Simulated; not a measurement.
# C2Fe2O8, a composed functional: a self-consistent calculation at fixed positions

Program: an electronic-structure code (development build), plane waves with its own PAW datasets. The cell is a known structure type with other elements put in, at an estimated volume. It was generated, and needn't be a real material.

## Input

Lengths are in Å, energies in eV and positions fractional. Keys for the starting density, mixing and convergence are left out.

```yaml
crystal:
  lattice:
    - [4.55461089, 0.0, 0.0]
    - [0.0, 5.52238303, 0.0]
    - [-0.00671398, 0.0, 4.80156807]
  atoms:
    - { symbol: C, position: [0.0, 0.16416, 0.25] }
    - { symbol: C, position: [0.0, 0.83584, 0.75] }
    - { symbol: Fe, position: [0.5, 0.32319, 0.75] }
    - { symbol: Fe, position: [0.5, 0.67681, 0.25] }
    - { symbol: O, position: [0.2167, 0.39683, 0.5833] }
    - { symbol: O, position: [0.7833, 0.39683, 0.9167] }
    - { symbol: O, position: [0.7833, 0.60317, 0.4167] }
    - { symbol: O, position: [0.2167, 0.60317, 0.0833] }
    - { symbol: O, position: [0.2583, 0.22504, 0.09] }
    - { symbol: O, position: [0.7417, 0.22504, 0.41] }
    - { symbol: O, position: [0.7417, 0.77496, 0.91] }
    - { symbol: O, position: [0.2583, 0.77496, 0.59] }
kpoints:
  mp_grid: { grid: [4, 3, 4], shift: [0.5, 0.5, 0.5] }
magnetization:
  spin_polarized: false
scf:
  occupations: { method: fermi_dirac }
  lower_state_search: "off"
hamiltonian:
  pseudopotentials: { kind: paw }
  xc: { exchange: b88, correlation: lyp }
basis:
  ecutwfc: 420
```

## Result

- Free energy: -14010.7261 eV per cell, -1167.5605 eV per atom (its zero depends on the PAW datasets)
- Energy extrapolated to zero smearing: -14010.6034 eV per cell
- Valence electrons: 88
- k-points at the start of the run: 16
- Spin: not polarised

Electrons near each atom are the smooth valence density's integral over a sphere (radii in Å: C 1.06, Fe 1.40, O 0.95). The spheres may overlap, only waves up to 11 Å⁻¹ are summed, and the values aren't ionic charges.

| Atom | Electrons |
|---|---|
| C 1 | 3.88 |
| C 2 | 3.88 |
| Fe 3 | 17.93 |
| Fe 4 | 17.93 |
| O 5 | 5.70 |
| O 6 | 5.70 |
| O 7 | 5.70 |
| O 8 | 5.70 |
| O 9 | 5.62 |
| O 10 | 5.62 |
| O 11 | 5.62 |
| O 12 | 5.62 |

Long-wave Fourier components of the smooth valence density, as its integral over the cell times exp(-iG·r), in electrons:

| h k l | d, Å | Re | Im |
|---|---|---|---|
| 0 1 0 | 5.522 | -23.3 | 0.00 |
| 1 0 0 | 4.555 | -17.7 | 0.00 |
| 0 1 1 | 3.623 | 13.6 | 0.00 |
| 0 1 -1 | 3.623 | -13.6 | 0.00 |
| 1 1 0 | 3.514 | 9.99 | 0.00 |
| 1 -1 0 | 3.514 | 9.99 | 0.00 |
| 1 1 -1 | 2.837 | 15.9 | 0.00 |
| 1 -1 -1 | 2.837 | -15.9 | 0.00 |
| 1 1 1 | 2.834 | -26.4 | 0.00 |
| 1 -1 1 | 2.834 | 26.4 | 0.00 |
| 0 2 0 | 2.761 | -25.6 | 0.00 |
| 0 0 2 | 2.401 | -9.11 | 0.00 |
| 0 2 1 | 2.394 | -27.8 | 0.00 |
| 0 2 -1 | 2.394 | 27.8 | 0.00 |

This state isn't known to be the ground state.
